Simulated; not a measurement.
# CuBi4HoF4O4ClDy, PBE: a self-consistent calculation at fixed positions

Program: an electronic-structure code (development build), plane waves with its own PAW datasets. The cell is a stack of two films. It was generated, and needn't be a real material.

## Input

Lengths are in Å, energies in eV and positions fractional. Keys for the starting density, mixing and convergence are left out.

```yaml
crystal:
  lattice:
    - [3.869789, 0.022376, -0.015467]
    - [-0.053223, -9.232039, 0.102982]
    - [-0.032736, -0.091637, 7.966761]
  atoms:
    - { symbol: Cu, position: [0.912727, 0.994877, 0.115967] }
    - { symbol: Bi, position: [0.432313, 0.242161, 0.349393] }
    - { symbol: Bi, position: [0.43048, 0.75227, 0.352997] }
    - { symbol: Ho, position: [0.911206, 0.491241, 0.117503] }
    - { symbol: F, position: [0.412666, 0.349181, 0.122653] }
    - { symbol: F, position: [0.903763, 0.357782, 0.345873] }
    - { symbol: F, position: [0.397297, 0.638503, 0.119116] }
    - { symbol: F, position: [0.906437, 0.638845, 0.35292] }
    - { symbol: O, position: [0.07955, 0.898321, 0.850799] }
    - { symbol: O, position: [0.561809, 0.891539, 0.611588] }
    - { symbol: O, position: [0.063139, 0.213596, 0.857987] }
    - { symbol: O, position: [0.569807, 0.217334, 0.609709] }
    - { symbol: Cl, position: [0.068228, 0.55705, 0.613827] }
    - { symbol: Bi, position: [0.575298, 0.775455, 0.864284] }
    - { symbol: Bi, position: [0.575117, 0.34013, 0.855802] }
    - { symbol: Dy, position: [0.064871, 0.053576, 0.611827] }
kpoints:
  mp_grid: { grid: [5, 2, 3], shift: [0.0, 0.5, 0.5] }
magnetization:
  spin_polarized: false
scf:
  occupations: { method: fermi_dirac }
  lower_state_search: "off"
hamiltonian:
  pseudopotentials: { kind: paw }
  xc: pbe
basis:
  ecutwfc: 420
```

## Result

- Free energy: -84711.7009 eV per cell, -5294.4813 eV per atom (its zero depends on the PAW datasets)
- Energy extrapolated to zero smearing: -84710.9330 eV per cell
- Valence electrons: 179
- k-points at the start of the run: 15
- Spin: not polarised

Electrons near each atom are the smooth valence density's integral over a sphere (radii in Å: Cu 1.40, Bi 1.40, Ho 1.40, F 0.96, O 0.95, Cl 1.28, Dy 1.40). The spheres may overlap, only waves up to 11 Å⁻¹ are summed, and the values aren't ionic charges.

| Atom | Electrons |
|---|---|
| Cu 1 | 18.00 |
| Bi 2 | 13.01 |
| Bi 3 | 12.72 |
| Ho 4 | 19.22 |
| F 5 | 6.85 |
| F 6 | 6.79 |
| F 7 | 6.79 |
| F 8 | 6.79 |
| O 9 | 5.60 |
| O 10 | 5.60 |
| O 11 | 5.56 |
| O 12 | 5.66 |
| Cl 13 | 6.18 |
| Bi 14 | 12.72 |
| Bi 15 | 12.79 |
| Dy 16 | 17.88 |

Long-wave Fourier components of the smooth valence density, as its integral over the cell times exp(-iG·r), in electrons:

| h k l | d, Å | Re | Im |
|---|---|---|---|
| 0 1 0 | 9.230 | 0.78 | -7.07 |
| 0 0 1 | 7.965 | 10.2 | -13.5 |
| 0 1 1 | 6.099 | -10.5 | 27.2 |
| 0 1 -1 | 5.964 | -16.7 | -19.8 |
| 0 2 0 | 4.615 | 0.79 | 7.70 |
| 0 2 1 | 4.033 | 11.0 | 12.2 |
| 0 0 2 | 3.982 | -7.21 | -13.6 |
| 0 2 -1 | 3.954 | 19.2 | 25.5 |
| 1 0 0 | 3.869 | 9.44 | 9.37 |
| 0 1 2 | 3.687 | -1.09 | -11.5 |
| 0 1 -2 | 3.627 | 9.06 | 13.0 |
| 1 -1 0 | 3.583 | 12.2 | -1.64 |
| 1 1 0 | 3.554 | 10.5 | -10.2 |
| 1 0 -1 | 3.491 | 0.94 | 18.8 |

This state isn't known to be the ground state.
